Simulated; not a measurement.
# Ni3Nb, r2SCAN: a self-consistent calculation at fixed positions

Program: an electronic-structure code (development build), plane waves with its own PAW datasets. The cell is a known structure type with other elements put in, at an estimated volume. It was generated, and needn't be a real material.

## Input

Lengths are in Å, energies in eV and positions fractional. Keys for the starting density, mixing and convergence are left out.

```yaml
crystal:
  lattice:
    - [3.695605, 0.0, 0.0]
    - [0.0, 3.695605, 0.0]
    - [0.0, 0.0, 3.695605]
  atoms:
    - { symbol: Ni, position: [0.0, 0.5, 0.5] }
    - { symbol: Ni, position: [0.5, 0.0, 0.5] }
    - { symbol: Ni, position: [0.5, 0.5, 0.0] }
    - { symbol: Nb, position: [0.0, 0.0, 0.0] }
kpoints:
  mp_grid: { grid: [5, 5, 5], shift: [0.5, 0.5, 0.5] }
magnetization:
  spin_polarized: false
scf:
  occupations: { method: fermi_dirac, width: 0.0333 }
  lower_state_search: "off"
hamiltonian:
  pseudopotentials: { kind: paw }
  xc: r2scan
basis:
  ecutwfc: 500
```

## Result

- Free energy: -22099.9067 eV per cell, -5524.9767 eV per atom (its zero depends on the PAW datasets)
- Energy extrapolated to zero smearing: -22099.8917 eV per cell
- Valence electrons: 67
- k-points at the start of the run: 10
- Spin: not polarised

Electrons near each atom are the smooth valence density's integral over a sphere (radii in Å: Ni 1.38, Nb 1.40). The spheres may overlap, only waves up to 11 Å⁻¹ are summed, and the values aren't ionic charges.

| Atom | Electrons |
|---|---|
| Ni 1 | 17.93 |
| Ni 2 | 17.93 |
| Ni 3 | 17.93 |
| Nb 4 | 11.47 |

Long-wave Fourier components of the smooth valence density, as the integral over the cell of the density times exp(-iG·r), in electrons:

| h k l | d, Å | Re | Im |
|---|---|---|---|
| 0 0 1 | 3.696 | -6.62 | 0.00 |
| 0 1 0 | 3.696 | -6.62 | 0.00 |
| 1 0 0 | 3.696 | -6.62 | 0.00 |
| 0 1 1 | 2.613 | -6.99 | 0.00 |
| 0 1 -1 | 2.613 | -6.99 | 0.00 |
| 1 0 1 | 2.613 | -6.99 | 0.00 |
| 1 0 -1 | 2.613 | -6.99 | 0.00 |
| 1 1 0 | 2.613 | -6.99 | 0.00 |
| 1 -1 0 | 2.613 | -6.99 | 0.00 |
| 1 1 1 | 2.134 | 37.1 | 0.00 |
| 1 1 -1 | 2.134 | 37.1 | 0.00 |
| 1 -1 1 | 2.134 | 37.1 | 0.00 |
| 1 -1 -1 | 2.134 | 37.1 | 0.00 |
| 0 0 2 | 1.848 | 32.4 | 0.00 |

This state isn't known to be the ground state. Spin polarisation was switched off, and a magnetic state may lie much lower.
